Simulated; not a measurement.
# Cl6Pt2, PBE: a self-consistent calculation at fixed positions

Program: an electronic-structure code (development build), plane waves with its own PAW datasets. The cell is a known structure type with other elements put in, at an estimated volume. It was generated, and needn't be a real material.

## Input

Lengths are in Å, energies in eV and positions fractional. Keys for the starting density, mixing and convergence are left out.

```yaml
crystal:
  lattice:
    - [3.149495, 5.455081, 0.0]
    - [-3.149495, 5.455081, 0.0]
    - [0.0, 0.0, 5.684304]
  atoms:
    - { symbol: Cl, position: [0.31, 0.69, 0.25] }
    - { symbol: Cl, position: [0.31, 0.0, 0.75] }
    - { symbol: Cl, position: [0.0, 0.31, 0.25] }
    - { symbol: Cl, position: [0.69, 0.31, 0.75] }
    - { symbol: Cl, position: [0.69, 0.0, 0.25] }
    - { symbol: Cl, position: [0.0, 0.69, 0.75] }
    - { symbol: Pt, position: [0.0, 0.0, 0.0] }
    - { symbol: Pt, position: [0.0, 0.0, 0.5] }
kpoints:
  mp_grid: { grid: [4, 4, 3], shift: [0.0, 0.0, 0.0] }
magnetization:
  spin_polarized: false
scf:
  occupations: { method: fermi_dirac, width: 0.1036 }
  lower_state_search: "off"
hamiltonian:
  pseudopotentials: { kind: paw }
  xc: pbe
basis:
  ecutwfc: 420
```

## Result

- Free energy: -31524.9087 eV per cell, -3940.6136 eV per atom (its zero depends on the PAW datasets)
- Energy extrapolated to zero smearing: -31524.7800 eV per cell
- Valence electrons: 78
- k-points at the start of the run: 8
- Spin: not polarised

Electrons near each atom are the smooth valence density's integral over a sphere (radii in Å: Cl 1.28, Pt 1.40). The spheres may overlap, only waves up to 11 Å⁻¹ are summed, and the values aren't ionic charges.

| Atom | Electrons |
|---|---|
| Cl 1 | 6.21 |
| Cl 2 | 6.21 |
| Cl 3 | 6.21 |
| Cl 4 | 6.21 |
| Cl 5 | 6.21 |
| Cl 6 | 6.21 |
| Pt 7 | 17.04 |
| Pt 8 | 17.04 |

Long-wave Fourier components of the smooth valence density, as the integral over the cell of the density times exp(-iG·r), in electrons:

| h k l | d, Å | Re | Im |
|---|---|---|---|
| 0 1 0 | 5.455 | 33.1 | 0.00 |
| 1 0 0 | 5.455 | 33.1 | 0.00 |
| 1 1 0 | 5.455 | 33.1 | 0.00 |
| 1 -1 0 | 3.150 | 11.7 | 0.00 |
| 1 2 0 | 3.150 | 11.7 | 0.00 |
| 2 1 0 | 3.150 | 11.7 | 0.00 |
| 0 0 2 | 2.842 | 1.26 | 0.00 |
| 1 2 1 | 2.755 | 15.3 | 0.00 |
| 1 2 -1 | 2.755 | -15.3 | 0.00 |
| 1 -1 1 | 2.755 | 15.3 | 0.00 |
| 1 -1 -1 | 2.755 | -15.3 | 0.00 |
| 2 1 1 | 2.755 | -15.3 | 0.00 |
| 2 1 -1 | 2.755 | 15.3 | 0.00 |
| 0 2 0 | 2.728 | 16.5 | 0.00 |

This state isn't known to be the ground state.
